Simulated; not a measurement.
# RhF6O5PbZr, a composed functional: a self-consistent calculation at fixed positions

Program: an electronic-structure code (development build), plane waves with its own PAW datasets. The cell is a stack of two films. It was generated, and needn't be a real material.

## Input

Lengths are in Å, energies in eV and positions fractional. Keys for the starting density, mixing and convergence are left out.

```yaml
crystal:
  lattice:
    - [4.573586, -0.011477, 0.007831]
    - [0.478582, 4.543168, 0.008281]
    - [0.016314, 0.0156, 9.589245]
  atoms:
    - { symbol: Rh, position: [0.837918, 0.043973, 0.369486] }
    - { symbol: F, position: [0.088469, 0.733591, 0.425287] }
    - { symbol: F, position: [0.59269, 0.377928, 0.314288] }
    - { symbol: O, position: [0.313352, 0.616294, 0.093946] }
    - { symbol: O, position: [0.146914, 0.512907, 0.045776] }
    - { symbol: F, position: [0.565538, 0.95415, 0.504124] }
    - { symbol: F, position: [0.115541, 0.148344, 0.235484] }
    - { symbol: F, position: [0.959195, 0.240892, 0.548584] }
    - { symbol: F, position: [0.713219, 0.874435, 0.199095] }
    - { symbol: Pb, position: [0.147299, 0.059215, 0.871074] }
    - { symbol: O, position: [0.644785, 0.539682, 0.883692] }
    - { symbol: O, position: [0.648135, 0.018144, 0.688524] }
    - { symbol: O, position: [0.153409, 0.54179, 0.692065] }
    - { symbol: Zr, position: [0.645178, 0.523641, 0.692264] }
kpoints:
  mp_grid: { grid: [4, 4, 2], shift: [0.0, 0.5, 0.5] }
magnetization:
  spin_polarized: true
scf:
  occupations: { method: gaussian, width: 0.181 }
hamiltonian:
  pseudopotentials: { kind: paw }
  xc: { exchange: { rpw86: 0.21, b88: 0.79 }, correlation: lyp }
basis:
  ecutwfc: 420
```

## Result

- Free energy: -30279.0777 eV per cell, -2162.7913 eV per atom (its zero depends on the PAW datasets)
- Energy extrapolated to zero smearing: -30279.0219 eV per cell
- Valence electrons: 115
- k-points at the start of the run: 16
- Spin: collinear
- Total spin moment of the cell: about -1.0 μB

Electrons near each atom are the smooth valence density's integral over a sphere (radii in Å: Rh 1.40, F 0.96, O 0.95, Pb 1.40, Zr 1.40). The spheres may overlap, only waves up to 11 Å⁻¹ are summed, and the values aren't ionic charges. The spin moments are the program's own, from other spheres that don't overlap.

| Atom | Electrons | Spin moment, μB |
|---|---|---|
| Rh 1 | 17.14 | -0.76 |
| F 2 | 6.69 | -0.18 |
| F 3 | 6.65 | -0.17 |
| O 4 | 6.49 | 0.39 |
| O 5 | 6.54 | 0.34 |
| F 6 | 6.70 | -0.23 |
| F 7 | 6.67 | -0.08 |
| F 8 | 6.69 | -0.05 |
| F 9 | 6.65 | -0.06 |
| Pb 10 | 11.68 | 0.01 |
| O 11 | 5.66 | -0.08 |
| O 12 | 5.52 | -0.47 |
| O 13 | 5.53 | -0.21 |
| Zr 14 | 10.27 | 0.01 |

Long-wave Fourier components of the smooth valence density, as its integral over the cell times exp(-iG·r), in electrons:

| h k l | d, Å | Re | Im |
|---|---|---|---|
| 0 0 1 | 9.589 | -14.9 | -2.80 |
| 0 0 2 | 4.795 | -9.60 | 9.53 |
| 1 0 0 | 4.550 | 9.38 | 11.4 |
| 0 1 0 | 4.544 | 9.34 | -3.34 |
| 1 0 1 | 4.115 | 1.48 | -26.1 |
| 0 1 1 | 4.112 | -14.3 | -8.09 |
| 1 0 -1 | 4.106 | -6.99 | -13.5 |
| 0 1 -1 | 4.101 | -12.5 | 17.4 |
| 1 1 0 | 3.393 | 12.1 | 2.39 |
| 1 0 2 | 3.305 | 0.82 | -1.11 |
| 0 1 2 | 3.304 | 5.37 | 20.8 |
| 1 0 -2 | 3.295 | 11.3 | -17.4 |
| 0 1 -2 | 3.293 | -5.59 | -11.1 |
| 1 1 1 | 3.204 | 11.7 | -15.8 |

This state isn't known to be the ground state.
